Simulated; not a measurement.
# Sn2ZnNa6, r2SCANh: a self-consistent calculation at fixed positions

Program: an electronic-structure code (development build), plane waves with its own PAW datasets. The cell is strained, with displaced atoms. It was generated, and needn't be a real material.

## Input

Lengths are in Å, energies in eV and positions fractional. Keys for the starting density, mixing and convergence are left out.

```yaml
crystal:
  lattice:
    - [0.00628, 5.494945, -0.006872]
    - [5.034029, -2.741692, -0.007424]
    - [1.327346, 0.013081, -9.052595]
  atoms:
    - { symbol: Sn, position: [0.161368, 0.29837, 0.748131] }
    - { symbol: Sn, position: [0.862518, 0.726197, 0.250012] }
    - { symbol: Zn, position: [0.995639, 0.996104, 0.995044] }
    - { symbol: Na, position: [0.464813, 0.938952, 0.717916] }
    - { symbol: Na, position: [0.547765, 0.062545, 0.257288] }
    - { symbol: Na, position: [0.294995, 0.583908, 0.072869] }
    - { symbol: Na, position: [0.701215, 0.415831, 0.931927] }
    - { symbol: Na, position: [0.192054, 0.354035, 0.414058] }
    - { symbol: Na, position: [0.815148, 0.653818, 0.584865] }
kpoints:
  mp_grid: { grid: [3, 2, 1], shift: [0, 0, 0] }
magnetization:
  spin_polarized: false
scf:
  occupations: { method: fermi_dirac, width: 0.1306 }
hamiltonian:
  pseudopotentials: { kind: paw }
  xc: r2scanh
basis:
  ecutwfc: 500
```

## Result

The hybrid ran on the mesh above. Its free energy and density were then corrected to a 4×4×2 mesh, by adding the change that an r2SCAN run showed between the two meshes.

- Free energy: -24335.2610 eV per cell, -2703.9179 eV per atom (its zero depends on the PAW datasets)
- Valence electrons: 94
- k-points at the start of the run: 4
- Spin: not polarised

Electrons near each atom are the smooth valence density's integral over a sphere (radii in Å: Sn 1.40, Zn 1.40, Na 1.40). The spheres may overlap, only waves up to 11 Å⁻¹ are summed, and the values aren't ionic charges.

| Atom | Electrons |
|---|---|
| Sn 1 | 12.31 |
| Sn 2 | 12.32 |
| Zn 3 | 11.23 |
| Na 4 | 8.24 |
| Na 5 | 8.25 |
| Na 6 | 8.25 |
| Na 7 | 8.25 |
| Na 8 | 8.23 |
| Na 9 | 8.23 |

Long-wave Fourier components of the smooth valence density, as its integral over the cell times exp(-iG·r), in electrons:

| h k l | d, Å | Re | Im |
|---|---|---|---|
| 0 0 1 | 9.050 | 9.96 | -0.08 |
| 0 1 0 | 4.982 | -3.01 | 0.79 |
| 1 0 0 | 4.816 | 10.0 | -0.32 |
| 1 -1 0 | 4.808 | 14.3 | 0.57 |
| 0 1 1 | 4.664 | 17.0 | -1.42 |
| 0 0 2 | 4.525 | -9.62 | -2.15 |
| 1 0 1 | 4.387 | 10.6 | -0.13 |
| 1 -1 -1 | 4.372 | 7.00 | -0.98 |
| 1 -1 1 | 4.130 | -3.29 | 0.18 |
| 1 0 -1 | 4.128 | -4.63 | 1.56 |
| 0 1 -1 | 4.116 | -7.67 | 0.69 |
| 0 1 2 | 3.626 | 5.72 | -1.23 |
| 1 0 2 | 3.425 | 11.3 | 2.91 |
| 1 -1 -2 | 3.414 | 11.2 | -3.45 |

This state isn't known to be the ground state.
